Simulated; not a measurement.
# S2TlCo2, a composed functional: a self-consistent calculation at fixed positions

Program: an electronic-structure code (development build), plane waves with its own PAW datasets. The cell is disordered. It was generated, and needn't be a real material.

## Input

Lengths are in Å, energies in eV and positions fractional. Keys for the starting density, mixing and convergence are left out.

```yaml
crystal:
  lattice:
    - [4.641367, -0.663654, -0.535965]
    - [-0.765905, 4.516387, -0.638745]
    - [0.115049, 0.133764, 5.010561]
  atoms:
    - { symbol: S, position: [0.023524, 0.184684, 0.057369] }
    - { symbol: S, position: [0.296091, 0.897819, 0.317483] }
    - { symbol: Tl, position: [0.845632, 0.304439, 0.556433] }
    - { symbol: Co, position: [0.330783, 0.851784, 0.813105] }
    - { symbol: Co, position: [0.602508, 0.466874, 0.054125] }
kpoints:
  mp_grid: { grid: [4, 4, 4], shift: [0.5, 0.0, 0.0] }
magnetization:
  spin_polarized: false
scf:
  occupations: { method: gaussian, width: 0.0978 }
  lower_state_search: "off"
hamiltonian:
  pseudopotentials: { kind: paw }
  xc: { exchange: rpw86, correlation: pbe }
basis:
  ecutwfc: 420
```

## Result

- Free energy: -23660.1341 eV per cell, -4732.0268 eV per atom (its zero depends on the PAW datasets)
- Energy extrapolated to zero smearing: -23660.1076 eV per cell
- Valence electrons: 59
- k-points at the start of the run: 32
- Spin: not polarised

Electrons near each atom are the smooth valence density's integral over a sphere (radii in Å: S 1.32, Tl 1.40, Co 1.39). The spheres may overlap, only waves up to 11 Å⁻¹ are summed, and the values aren't ionic charges.

| Atom | Electrons |
|---|---|
| S 1 | 5.17 |
| S 2 | 5.19 |
| Tl 3 | 11.25 |
| Co 4 | 16.14 |
| Co 5 | 16.04 |

Long-wave Fourier components of the smooth valence density, as the integral over the cell of the density times exp(-iG·r), in electrons:

| h k l | d, Å | Re | Im |
|---|---|---|---|
| 0 0 1 | 4.935 | 12.9 | 6.77 |
| 1 0 0 | 4.483 | -10.6 | -0.76 |
| 0 1 0 | 4.384 | -3.87 | -1.42 |
| 1 -1 0 | 3.743 | -13.7 | -9.20 |
| 1 0 -1 | 3.565 | -21.9 | -1.11 |
| 0 1 -1 | 3.552 | 0.92 | -3.05 |
| 1 0 1 | 3.117 | -4.74 | -3.04 |
| 0 1 1 | 3.058 | -13.8 | 12.7 |
| 1 -1 1 | 3.005 | 8.56 | -23.6 |
| 1 -1 -1 | 2.960 | 14.0 | 6.56 |
| 1 1 0 | 2.751 | 20.8 | -25.1 |
| 1 1 -1 | 2.606 | 1.35 | -6.56 |
| 0 0 2 | 2.467 | 5.09 | -2.31 |
| 0 1 -2 | 2.303 | -2.24 | -25.4 |

This state isn't known to be the ground state. Spin polarisation was switched off, and a magnetic state may lie much lower.
